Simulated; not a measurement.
# Si2Pd2Ce, r2SCANh: a self-consistent calculation at fixed positions

Program: an electronic-structure code (development build), plane waves with its own PAW datasets. The cell is a known structure type with other elements put in, at an estimated volume. It was generated, and needn't be a real material.

## Input

Lengths are in Å, energies in eV and positions fractional. Keys for the starting density, mixing and convergence are left out.

```yaml
crystal:
  lattice:
    - [0.0, 4.163581, 0.0]
    - [4.163581, 0.0, 0.0]
    - [2.081791, 2.081791, -4.94264]
  atoms:
    - { symbol: Si, position: [0.371, 0.371, 0.258] }
    - { symbol: Si, position: [0.629, 0.629, 0.742] }
    - { symbol: Pd, position: [0.75, 0.25, 0.5] }
    - { symbol: Pd, position: [0.25, 0.75, 0.5] }
    - { symbol: Ce, position: [0.0, 0.0, 0.0] }
kpoints:
  mp_grid: { grid: [3, 3, 2], shift: [0, 0, 0] }
magnetization:
  spin_polarized: false
scf:
  occupations: { method: fermi_dirac }
hamiltonian:
  pseudopotentials: { kind: paw }
  xc: r2scanh
basis:
  ecutwfc: 500
```

## Result

The hybrid ran on the mesh above. Its free energy and density were then corrected to a 5×5×4 mesh, by adding the change that an r2SCAN run showed between the two meshes.

- Free energy: -21842.1000 eV per cell, -4368.4200 eV per atom (its zero depends on the PAW datasets)
- Valence electrons: 56
- k-points at the start of the run: 8
- Spin: not polarised

Electrons near each atom are the smooth valence density's integral over a sphere (radii in Å: Si 1.40, Pd 1.40, Ce 1.40). The spheres may overlap, only waves up to 11 Å⁻¹ are summed, and the values aren't ionic charges.

| Atom | Electrons |
|---|---|
| Si 1 | 3.75 |
| Si 2 | 3.75 |
| Pd 3 | 17.73 |
| Pd 4 | 17.73 |
| Ce 5 | 9.23 |

Long-wave Fourier components of the smooth valence density, as its integral over the cell times exp(-iG·r), in electrons:

| h k l | d, Å | Re | Im |
|---|---|---|---|
| 0 0 1 | 4.943 | -22.5 | 0.00 |
| 0 1 0 | 3.837 | 3.79 | 0.00 |
| 0 1 1 | 3.837 | 3.80 | 0.00 |
| 1 0 0 | 3.837 | 3.79 | 0.00 |
| 1 0 1 | 3.837 | 3.80 | 0.00 |
| 1 1 1 | 2.944 | -16.8 | 0.00 |
| 1 -1 0 | 2.944 | -16.8 | 0.00 |
| 0 1 2 | 2.584 | 4.20 | 0.00 |
| 0 1 -1 | 2.584 | 4.20 | 0.00 |
| 1 0 2 | 2.584 | 4.20 | 0.00 |
| 1 0 -1 | 2.584 | 4.20 | 0.00 |
| 1 1 2 | 2.529 | 23.0 | 0.00 |
| 1 1 0 | 2.529 | 23.0 | 0.00 |
| 1 -1 1 | 2.529 | 23.0 | 0.00 |

This state isn't known to be the ground state.
